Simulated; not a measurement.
# Mo2Rb4O8, PBE: a self-consistent calculation at fixed positions

Program: an electronic-structure code (development build), plane waves with its own PAW datasets. The cell is disordered. It was generated, and needn't be a real material.

## Input

Lengths are in Å, energies in eV and positions fractional. Keys for the starting density, mixing and convergence are left out.

```yaml
crystal:
  lattice:
    - [7.268645, 0.317066, 0.157716]
    - [-2.0061, 6.175429, 0.023709]
    - [-0.329868, 1.013426, 6.959856]
  atoms:
    - { symbol: Mo, position: [0.667295, 0.82861, 0.577711] }
    - { symbol: Mo, position: [0.963308, 0.012316, 0.878801] }
    - { symbol: Rb, position: [0.657183, 0.30823, 0.676408] }
    - { symbol: Rb, position: [0.328086, 0.806356, 0.239896] }
    - { symbol: O, position: [0.648508, 0.269253, 0.174052] }
    - { symbol: O, position: [0.973497, 0.762134, 0.657117] }
    - { symbol: O, position: [0.944004, 0.701166, 0.379282] }
    - { symbol: O, position: [0.431521, 0.227323, 0.018929] }
    - { symbol: Rb, position: [0.242868, 0.530522, 0.792349] }
    - { symbol: Rb, position: [0.026337, 0.218156, 0.328929] }
    - { symbol: O, position: [0.586659, 0.534397, 0.113619] }
    - { symbol: O, position: [0.756446, 0.647393, 0.902944] }
    - { symbol: O, position: [0.741961, 0.911806, 0.153832] }
    - { symbol: O, position: [0.868899, 0.426642, 0.004708] }
kpoints:
  mp_grid: { grid: [3, 3, 3], shift: [0.0, 0.0, 0.5] }
magnetization:
  spin_polarized: false
scf:
  occupations: { method: fermi_dirac }
  lower_state_search: "off"
hamiltonian:
  pseudopotentials: { kind: paw }
  xc: pbe
basis:
  ecutwfc: 420
```

## Result

- Free energy: -27489.7261 eV per cell, -1963.5519 eV per atom (its zero depends on the PAW datasets)
- Energy extrapolated to zero smearing: -27489.3657 eV per cell
- Valence electrons: 112
- k-points at the start of the run: 14
- Spin: not polarised

Electrons near each atom are the smooth valence density's integral over a sphere (radii in Å: Mo 1.40, Rb 1.40, O 0.95). The spheres may overlap, only waves up to 11 Å⁻¹ are summed, and the values aren't ionic charges.

| Atom | Electrons |
|---|---|
| Mo 1 | 12.13 |
| Mo 2 | 12.04 |
| Rb 3 | 7.50 |
| Rb 4 | 7.47 |
| O 5 | 5.18 |
| O 6 | 5.34 |
| O 7 | 5.28 |
| O 8 | 5.31 |
| Rb 9 | 7.48 |
| Rb 10 | 7.47 |
| O 11 | 5.21 |
| O 12 | 5.27 |
| O 13 | 5.30 |
| O 14 | 5.29 |

Long-wave Fourier components of the smooth valence density, as its integral over the cell times exp(-iG·r), in electrons:

| h k l | d, Å | Re | Im |
|---|---|---|---|
| 1 0 0 | 7.011 | 7.41 | 28.4 |
| 0 0 1 | 6.954 | 12.6 | 3.74 |
| 0 1 0 | 6.181 | 1.55 | 9.93 |
| 1 -1 0 | 5.409 | 13.0 | -1.09 |
| 0 1 1 | 5.024 | -9.97 | -15.5 |
| 1 0 1 | 4.996 | -6.14 | 7.53 |
| 1 0 -1 | 4.880 | 1.74 | -6.03 |
| 1 -1 -1 | 4.537 | 4.98 | -17.6 |
| 0 1 -1 | 4.300 | -0.23 | -11.7 |
| 1 1 0 | 4.122 | 3.36 | 7.34 |
| 1 -1 1 | 4.045 | 3.87 | 2.38 |
| 1 1 1 | 3.744 | -1.19 | -3.21 |
| 2 0 0 | 3.506 | 0.83 | -1.71 |
| 0 0 2 | 3.477 | -4.14 | -6.02 |

This state isn't known to be the ground state.
